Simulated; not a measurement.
# Tl2S4Al2, PBEsol: a self-consistent calculation at fixed positions

Program: an electronic-structure code (development build), plane waves with its own PAW datasets. The cell is a known structure type with other elements put in, then strained and with its atoms displaced. It was generated, and needn't be a real material.

## Input

Lengths are in Å, energies in eV and positions fractional. Keys for the starting density, mixing and convergence are left out.

```yaml
crystal:
  lattice:
    - [-0.059748, -0.138674, 6.023543]
    - [3.980495, -4.103626, 3.062502]
    - [3.912949, 3.976331, -3.139311]
  atoms:
    - { symbol: Tl, position: [0.241292, 0.003884, 0.004287] }
    - { symbol: Tl, position: [0.713592, 0.036524, 0.986521] }
    - { symbol: S, position: [0.643974, 0.495159, 0.801358] }
    - { symbol: S, position: [0.263087, 0.159591, 0.541363] }
    - { symbol: S, position: [0.287089, 0.495773, 0.180175] }
    - { symbol: S, position: [0.839143, 0.818339, 0.520832] }
    - { symbol: Al, position: [0.730835, 0.584057, 0.510057] }
    - { symbol: Al, position: [0.191003, 0.522927, 0.452791] }
kpoints:
  mp_grid: { grid: [4, 3, 3], shift: [0.0, 0.0, 0.0] }
magnetization:
  spin_polarized: false
scf:
  occupations: { method: cold, width: 0.0491 }
  lower_state_search: "off"
hamiltonian:
  pseudopotentials: { kind: paw }
  xc: pbesol
basis:
  ecutwfc: 420
```

## Result

- Free energy: -27183.4457 eV per cell, -3397.9307 eV per atom (its zero depends on the PAW datasets)
- Energy extrapolated to zero smearing: -27183.4457 eV per cell
- Valence electrons: 56
- k-points at the start of the run: 19
- Spin: not polarised

Electrons near each atom are the smooth valence density's integral over a sphere (radii in Å: Tl 1.40, S 1.32, Al 1.40). The spheres may overlap, only waves up to 11 Å⁻¹ are summed, and the values aren't ionic charges.

| Atom | Electrons |
|---|---|
| Tl 1 | 11.18 |
| Tl 2 | 11.23 |
| S 3 | 5.25 |
| S 4 | 5.25 |
| S 5 | 5.38 |
| S 6 | 5.60 |
| Al 7 | 2.48 |
| Al 8 | 2.66 |

Long-wave Fourier components of the smooth valence density, as its integral over the cell times exp(-iG·r), in electrons:

| h k l | d, Å | Re | Im |
|---|---|---|---|
| 0 1 0 | 5.688 | 12.5 | -1.53 |
| 0 0 1 | 5.504 | 11.7 | 2.26 |
| 1 1 -1 | 4.904 | 2.03 | -1.57 |
| 1 0 -1 | 4.833 | 2.89 | 1.34 |
| 1 1 0 | 4.738 | -3.13 | 2.68 |
| 1 0 0 | 4.692 | -3.06 | -1.73 |
| 0 1 -1 | 3.966 | 12.3 | -4.34 |
| 0 1 1 | 3.945 | 13.4 | -1.96 |
| 1 2 -1 | 3.128 | 11.4 | 0.91 |
| 1 1 -2 | 3.091 | -6.94 | -1.20 |
| 1 2 0 | 3.079 | -5.31 | -0.38 |
| 1 -1 -1 | 3.074 | -11.2 | 0.08 |
| 1 0 -2 | 3.068 | 7.14 | 0.80 |
| 1 -1 0 | 3.041 | 4.81 | -2.20 |

This state isn't known to be the ground state.
